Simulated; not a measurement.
# Cl16Os4, a composed functional: a self-consistent calculation at fixed positions

Program: an electronic-structure code (development build), plane waves with its own PAW datasets. The cell is disordered. It was generated, and needn't be a real material.

## Input

Lengths are in Å, energies in eV and positions fractional. Keys for the starting density, mixing and convergence are left out.

```yaml
crystal:
  lattice:
    - [7.466262, 0.643886, -0.52084]
    - [0.948263, 8.37083, 0.799135]
    - [-0.494217, 0.558457, 7.907791]
  atoms:
    - { symbol: Cl, position: [0.638412, 0.401704, 0.415546] }
    - { symbol: Cl, position: [0.326414, 0.269625, 0.56837] }
    - { symbol: Cl, position: [0.30226, 0.975062, 0.981789] }
    - { symbol: Cl, position: [0.271444, 0.119126, 0.277867] }
    - { symbol: Cl, position: [0.625114, 0.030302, 0.028441] }
    - { symbol: Cl, position: [0.467366, 0.323956, 0.120851] }
    - { symbol: Cl, position: [0.379819, 0.616953, 0.877005] }
    - { symbol: Cl, position: [0.819593, 0.148842, 0.282771] }
    - { symbol: Os, position: [0.912195, 0.781993, 0.288818] }
    - { symbol: Os, position: [0.216021, 0.91931, 0.611411] }
    - { symbol: Os, position: [0.638351, 0.719845, 0.574295] }
    - { symbol: Os, position: [0.652332, 0.344135, 0.802598] }
    - { symbol: Cl, position: [0.991372, 0.23362, 0.660783] }
    - { symbol: Cl, position: [0.959826, 0.059163, 0.99747] }
    - { symbol: Cl, position: [0.987643, 0.403009, 0.337272] }
    - { symbol: Cl, position: [0.157463, 0.564168, 0.106622] }
    - { symbol: Cl, position: [0.473269, 0.690975, 0.200906] }
    - { symbol: Cl, position: [0.289965, 0.600687, 0.468344] }
    - { symbol: Cl, position: [0.071006, 0.529069, 0.715058] }
    - { symbol: Cl, position: [0.708032, 0.712424, 0.960214] }
kpoints:
  mp_grid: { grid: [3, 3, 3], shift: [0.5, 0.0, 0.0] }
magnetization:
  spin_polarized: false
scf:
  occupations: { method: fermi_dirac, width: 0.1124 }
  lower_state_search: "off"
hamiltonian:
  pseudopotentials: { kind: paw }
  xc:
    exchange: { pbe: { weight: 1.0, kappa: 0.93, mu: 0.1005 } }
    correlation: { pbe: { weight: 1.0, beta: 0.0633 } }
basis:
  ecutwfc: 420
```

## Result

- Free energy: -61624.0223 eV per cell, -3081.2011 eV per atom (its zero depends on the PAW datasets)
- Energy extrapolated to zero smearing: -61623.2334 eV per cell
- Valence electrons: 176
- k-points at the start of the run: 14
- Spin: not polarised

Electrons near each atom are the smooth valence density's integral over a sphere (radii in Å: Cl 1.28, Os 1.40). The spheres may overlap, only waves up to 11 Å⁻¹ are summed, and the values aren't ionic charges.

| Atom | Electrons |
|---|---|
| Cl 1 | 5.95 |
| Cl 2 | 5.96 |
| Cl 3 | 5.96 |
| Cl 4 | 5.96 |
| Cl 5 | 5.99 |
| Cl 6 | 5.98 |
| Cl 7 | 5.97 |
| Cl 8 | 5.98 |
| Os 9 | 13.94 |
| Os 10 | 13.94 |
| Os 11 | 13.95 |
| Os 12 | 13.95 |
| Cl 13 | 5.97 |
| Cl 14 | 5.98 |
| Cl 15 | 5.95 |
| Cl 16 | 5.96 |
| Cl 17 | 5.98 |
| Cl 18 | 5.95 |
| Cl 19 | 5.96 |
| Cl 20 | 5.98 |

Long-wave Fourier components of the smooth valence density, as its integral over the cell times exp(-iG·r), in electrons:

| h k l | d, Å | Re | Im |
|---|---|---|---|
| 0 1 0 | 8.165 | -7.46 | 9.75 |
| 0 0 1 | 7.745 | -9.76 | -1.18 |
| 1 0 0 | 7.282 | -6.11 | 1.26 |
| 0 1 1 | 6.223 | 12.9 | -12.5 |
| 1 1 0 | 6.122 | 13.1 | -8.71 |
| 1 0 -1 | 5.785 | -11.7 | 18.0 |
| 0 1 -1 | 5.162 | 0.96 | -1.63 |
| 1 -1 0 | 4.936 | 9.06 | -8.45 |
| 1 0 1 | 4.928 | -4.30 | -4.35 |
| 1 1 1 | 4.814 | 26.0 | 26.3 |
| 1 1 -1 | 4.792 | -15.3 | 3.45 |
| 1 -1 -1 | 4.652 | -11.7 | 12.2 |
| 0 2 0 | 4.083 | -15.0 | 0.74 |
| 1 2 0 | 3.938 | 3.52 | -28.2 |

This state isn't known to be the ground state.
